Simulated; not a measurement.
# La4Sb4Au4, PBE: a self-consistent calculation at fixed positions

Program: an electronic-structure code (development build), plane waves with its own PAW datasets. The cell is strained, with displaced atoms. It was generated, and needn't be a real material.

## Input

Lengths are in Å, energies in eV and positions fractional. Keys for the starting density, mixing and convergence are left out.

```yaml
crystal:
  lattice:
    - [2.314654, 4.051492, -0.025817]
    - [-2.383239, 4.091084, -0.063396]
    - [0.136364, -0.186904, 16.009774]
  atoms:
    - { symbol: La, position: [0.041972, 0.004861, 0.984318] }
    - { symbol: La, position: [0.98491, 0.0035, 0.495876] }
    - { symbol: Sb, position: [0.346539, 0.350155, 0.100286] }
    - { symbol: Sb, position: [0.704634, 0.660156, 0.619497] }
    - { symbol: Sb, position: [0.319282, 0.323665, 0.384771] }
    - { symbol: Sb, position: [0.629759, 0.707247, 0.889239] }
    - { symbol: Au, position: [0.293875, 0.360433, 0.634896] }
    - { symbol: Au, position: [0.689886, 0.627773, 0.165953] }
    - { symbol: Au, position: [0.341223, 0.323666, 0.820725] }
    - { symbol: Au, position: [0.664952, 0.671486, 0.326605] }
    - { symbol: La, position: [0.993236, 0.022613, 0.254551] }
    - { symbol: La, position: [0.081266, 0.951749, 0.740666] }
kpoints:
  mp_grid: { grid: [5, 5, 2], shift: [0.5, 0.5, 0.0] }
magnetization:
  spin_polarized: false
scf:
  occupations: { method: cold, width: 0.0754 }
  lower_state_search: "off"
hamiltonian:
  pseudopotentials: { kind: paw }
  xc: pbe
basis:
  ecutwfc: 420
```

## Result

- Free energy: -103544.6470 eV per cell, -8628.7206 eV per atom (its zero depends on the PAW datasets)
- Energy extrapolated to zero smearing: -103544.6482 eV per cell
- Valence electrons: 180
- k-points at the start of the run: 26
- Spin: not polarised

Electrons near each atom are the smooth valence density's integral over a sphere (radii in Å: La 1.40, Sb 1.40, Au 1.40). The spheres may overlap, only waves up to 11 Å⁻¹ are summed, and the values aren't ionic charges.

| Atom | Electrons |
|---|---|
| La 1 | 8.27 |
| La 2 | 8.20 |
| Sb 3 | 13.19 |
| Sb 4 | 13.41 |
| Sb 5 | 13.26 |
| Sb 6 | 13.30 |
| Au 7 | 18.07 |
| Au 8 | 18.00 |
| Au 9 | 17.96 |
| Au 10 | 18.06 |
| La 11 | 8.33 |
| La 12 | 8.34 |

Long-wave Fourier components of the smooth valence density, as its integral over the cell times exp(-iG·r), in electrons:

| h k l | d, Å | Re | Im |
|---|---|---|---|
| 0 0 1 | 16.005 | -3.11 | -0.02 |
| 0 0 2 | 8.003 | -23.0 | -2.58 |
| 0 0 3 | 5.335 | 3.96 | 7.21 |
| 0 1 0 | 4.098 | -29.0 | 0.91 |
| 1 1 0 | 4.070 | -28.8 | -3.04 |
| 1 0 0 | 4.039 | -22.9 | -4.38 |
| 0 0 4 | 4.001 | -46.1 | -9.41 |
| 0 1 -1 | 3.994 | -11.2 | -0.80 |
| 1 1 -1 | 3.966 | 23.0 | -2.05 |
| 0 1 1 | 3.946 | 14.0 | 5.84 |
| 1 1 1 | 3.924 | -13.0 | -7.28 |
| 1 0 1 | 3.919 | 17.0 | 2.16 |
| 1 0 -1 | 3.914 | -28.5 | 1.07 |
| 0 1 -2 | 3.686 | 12.0 | -17.1 |

This state isn't known to be the ground state.
